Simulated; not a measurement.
# Al2Pd2, r2SCAN: a self-consistent calculation at fixed positions

Program: an electronic-structure code (development build), plane waves with its own PAW datasets. The cell is a known structure type with other elements put in, at an estimated volume. It was generated, and needn't be a real material.

## Input

Lengths are in Å, energies in eV and positions fractional. Keys for the starting density, mixing and convergence are left out.

```yaml
crystal:
  lattice:
    - [1.834183, 3.176895, 0.0]
    - [-1.834183, 3.176895, 0.0]
    - [0.0, 0.0, 4.433064]
  atoms:
    - { symbol: Al, position: [0.3333, 0.3334, 0.25] }
    - { symbol: Al, position: [0.6666, 0.6667, 0.75] }
    - { symbol: Pd, position: [0.0, 0.0, 0.0] }
    - { symbol: Pd, position: [0.0, 0.0, 0.5] }
kpoints:
  mp_grid: { grid: [6, 6, 4], shift: [0.0, 0.0, 0.0] }
magnetization:
  spin_polarized: false
scf:
  occupations: { method: methfessel_paxton, width: 0.1555 }
  lower_state_search: "off"
hamiltonian:
  pseudopotentials: { kind: paw }
  xc: r2scan
basis:
  ecutwfc: 500
```

## Result

- Free energy: -15050.5483 eV per cell, -3762.6371 eV per atom (its zero depends on the PAW datasets)
- Energy extrapolated to zero smearing: -15050.5481 eV per cell
- Valence electrons: 42
- k-points at the start of the run: 39
- Spin: not polarised

Electrons near each atom are the smooth valence density's integral over a sphere (radii in Å: Al 1.40, Pd 1.40). The spheres may overlap, only waves up to 11 Å⁻¹ are summed, and the values aren't ionic charges.

| Atom | Electrons |
|---|---|
| Al 1 | 2.92 |
| Al 2 | 2.92 |
| Pd 3 | 18.53 |
| Pd 4 | 18.53 |

Long-wave Fourier components of the smooth valence density, as its integral over the cell times exp(-iG·r), in electrons:

| h k l | d, Å | Re | Im |
|---|---|---|---|
| 0 1 0 | 3.177 | 23.7 | 0.00 |
| 1 0 0 | 3.177 | 23.7 | 0.00 |
| 1 1 0 | 3.177 | 23.7 | 0.00 |
| 0 1 1 | 2.582 | -0.33 | 0.00 |
| 0 1 -1 | 2.582 | 0.33 | 0.00 |
| 1 0 1 | 2.582 | -0.33 | 0.00 |
| 1 0 -1 | 2.582 | 0.33 | 0.00 |
| 1 1 1 | 2.582 | 0.33 | 0.00 |
| 1 1 -1 | 2.582 | -0.33 | 0.00 |
| 0 0 2 | 2.216 | 17.0 | 0.00 |
| 1 -1 0 | 1.834 | 12.4 | 0.00 |
| 1 2 0 | 1.834 | 12.4 | 0.00 |
| 2 1 0 | 1.834 | 12.4 | 0.00 |
| 0 1 2 | 1.818 | 12.4 | 0.00 |

This state isn't known to be the ground state.
